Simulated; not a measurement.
# Li2Cs4F12Ga2P, PBE: a self-consistent calculation at fixed positions

Program: an electronic-structure code (development build), plane waves with its own PAW datasets. The cell is a crystal's, with a point defect. It was generated, and needn't be a real material.

## Input

Lengths are in Å, energies in eV and positions fractional. Keys for the starting density, mixing and convergence are left out.

```yaml
crystal:
  lattice:
    - [3.151471, 5.569965, -0.038795]
    - [-3.339867, 5.642276, 5.177863]
    - [3.413718, -5.757833, 5.346191]
  atoms:
    - { symbol: Li, position: [0.001603, 0.263738, 0.250329] }
    - { symbol: Li, position: [0.979892, 0.73871, 0.726097] }
    - { symbol: Cs, position: [0.316755, 0.805907, 0.465192] }
    - { symbol: Cs, position: [0.340506, 0.302982, 0.970519] }
    - { symbol: Cs, position: [0.707773, 0.703569, 0.045638] }
    - { symbol: Cs, position: [0.654584, 0.193926, 0.522332] }
    - { symbol: F, position: [0.142046, 0.44537, 0.304219] }
    - { symbol: F, position: [0.152645, 0.954257, 0.805301] }
    - { symbol: F, position: [0.728182, 0.431496, 0.304849] }
    - { symbol: F, position: [0.716473, 0.946224, 0.827122] }
    - { symbol: F, position: [0.154726, 0.735234, 0.029165] }
    - { symbol: F, position: [0.127121, 0.226718, 0.516419] }
    - { symbol: F, position: [0.292194, 0.042037, 0.191086] }
    - { symbol: F, position: [0.26239, 0.534123, 0.673913] }
    - { symbol: F, position: [0.863738, 0.040847, 0.199441] }
    - { symbol: F, position: [0.886912, 0.536287, 0.684842] }
    - { symbol: F, position: [0.859894, 0.749906, 0.468981] }
    - { symbol: F, position: [0.85241, 0.281476, 0.990041] }
    - { symbol: Ga, position: [0.9829, 0.987653, 0.999493] }
    - { symbol: Ga, position: [0.01931, 0.484053, 0.489231] }
    - { symbol: P, position: [0.956926, 0.157437, 0.89447] }
kpoints:
  mp_grid: { grid: [3, 3, 3], shift: [0.5, 0.0, 0.0] }
magnetization:
  spin_polarized: false
scf:
  occupations: { method: fermi_dirac }
  lower_state_search: "off"
hamiltonian:
  pseudopotentials: { kind: paw }
  xc: pbe
basis:
  ecutwfc: 420
```

## Result

- Free energy: -41124.3101 eV per cell, -1958.3005 eV per atom (its zero depends on the PAW datasets)
- Energy extrapolated to zero smearing: -41124.2428 eV per cell
- Valence electrons: 157
- k-points at the start of the run: 14
- Spin: not polarised

Electrons near each atom are the smooth valence density's integral over a sphere (radii in Å: Li 1.40, Cs 1.40, F 0.96, Ga 1.40, P 1.39). The spheres may overlap, only waves up to 11 Å⁻¹ are summed, and the values aren't ionic charges.

| Atom | Electrons |
|---|---|
| Li 1 | 3.46 |
| Li 2 | 3.20 |
| Cs 3 | 6.67 |
| Cs 4 | 6.72 |
| Cs 5 | 6.69 |
| Cs 6 | 6.72 |
| F 7 | 6.70 |
| F 8 | 6.73 |
| F 9 | 6.69 |
| F 10 | 6.73 |
| F 11 | 6.68 |
| F 12 | 6.68 |
| F 13 | 6.67 |
| F 14 | 6.73 |
| F 15 | 6.68 |
| F 16 | 6.70 |
| F 17 | 6.68 |
| F 18 | 7.14 |
| Ga 19 | 13.35 |
| Ga 20 | 12.64 |
| P 21 | 9.04 |

Long-wave Fourier components of the smooth valence density, as its integral over the cell times exp(-iG·r), in electrons:

| h k l | d, Å | Re | Im |
|---|---|---|---|
| 0 0 1 | 7.849 | 2.43 | -1.83 |
| 0 1 0 | 7.673 | 1.98 | -5.02 |
| 0 1 -1 | 5.745 | 41.0 | -1.14 |
| 1 1 -1 | 5.631 | 40.7 | -0.31 |
| 1 0 0 | 5.550 | 48.8 | 0.19 |
| 1 0 -1 | 5.496 | -0.17 | 3.31 |
| 1 1 0 | 5.439 | -1.02 | 1.07 |
| 0 1 1 | 5.261 | 23.3 | 1.80 |
| 1 1 -2 | 4.024 | -0.57 | 1.88 |
| 1 2 -1 | 3.955 | -6.48 | 0.50 |
| 1 0 1 | 3.944 | 1.29 | 5.41 |
| 0 0 2 | 3.924 | 21.5 | 2.44 |
| 1 -1 0 | 3.920 | -2.71 | 3.17 |
| 1 0 -2 | 3.886 | 19.3 | -1.07 |

This state isn't known to be the ground state.
